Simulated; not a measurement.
# ZnYb, PBE with spin-orbit coupling: a self-consistent calculation at fixed positions

Program: an electronic-structure code (development build), plane waves with its own PAW datasets. The cell matches entry 1523386 of the Crystallography Open Database, at 1.001 times its volume per atom.

## Input

Lengths are in Å, energies in eV and positions fractional. Keys for the starting density, mixing and convergence are left out.

```yaml
crystal:
  lattice:
    - [3.629802, 0.0, 0.0]
    - [0.0, 3.629802, 0.0]
    - [0.0, 0.0, 3.629802]
  atoms:
    - { symbol: Zn, position: [0.5, 0.5, 0.5] }
    - { symbol: Yb, position: [0.0, 0.0, 0.0], spin: 1, spin_axis: [0.0, 0.0, 1.0] }
kpoints:
  mp_grid: { grid: [5, 5, 5], shift: [0.5, 0.5, 0.5] }
magnetization:
  noncollinear: true
  spin_orbit: true
scf:
  occupations: { method: fermi_dirac }
hamiltonian:
  pseudopotentials: { kind: paw_fr }
  xc: pbe
basis:
  ecutwfc: 420
```

## Result

- Free energy: -17130.7566 eV per cell, -8565.3783 eV per atom (its zero depends on the PAW datasets)
- Energy extrapolated to zero smearing: -17130.6841 eV per cell
- Valence electrons: 36
- k-points at the start of the run: 18
- Spin: spinor wavefunctions, with every site's spin moment under 0.01 μB

Electrons near each atom are the smooth valence density's integral over a sphere (radii in Å: Zn 1.40, Yb 1.40). The spheres may overlap, only waves up to 11 Å⁻¹ are summed, and the values aren't ionic charges.

| Atom | Electrons |
|---|---|
| Zn 1 | 11.14 |
| Yb 2 | 22.06 |

Long-wave Fourier components of the smooth valence density, as its integral over the cell times exp(-iG·r), in electrons:

| h k l | d, Å | Re | Im |
|---|---|---|---|
| 0 0 1 | 3.630 | 8.79 | 0.00 |
| 0 1 0 | 3.630 | 8.79 | 0.00 |
| 1 0 0 | 3.630 | 8.79 | 0.00 |
| 0 1 1 | 2.567 | 22.4 | 0.00 |
| 0 1 -1 | 2.567 | 22.4 | 0.00 |
| 1 0 1 | 2.567 | 22.4 | 0.00 |
| 1 0 -1 | 2.567 | 22.4 | 0.00 |
| 1 1 0 | 2.567 | 22.4 | 0.00 |
| 1 -1 0 | 2.567 | 22.4 | 0.00 |
| 1 1 1 | 2.096 | 6.00 | 0.00 |
| 1 1 -1 | 2.096 | 6.00 | 0.00 |
| 1 -1 1 | 2.096 | 6.00 | 0.00 |
| 1 -1 -1 | 2.096 | 6.00 | 0.00 |
| 0 0 2 | 1.815 | 16.5 | 0.00 |

This state isn't known to be the ground state.
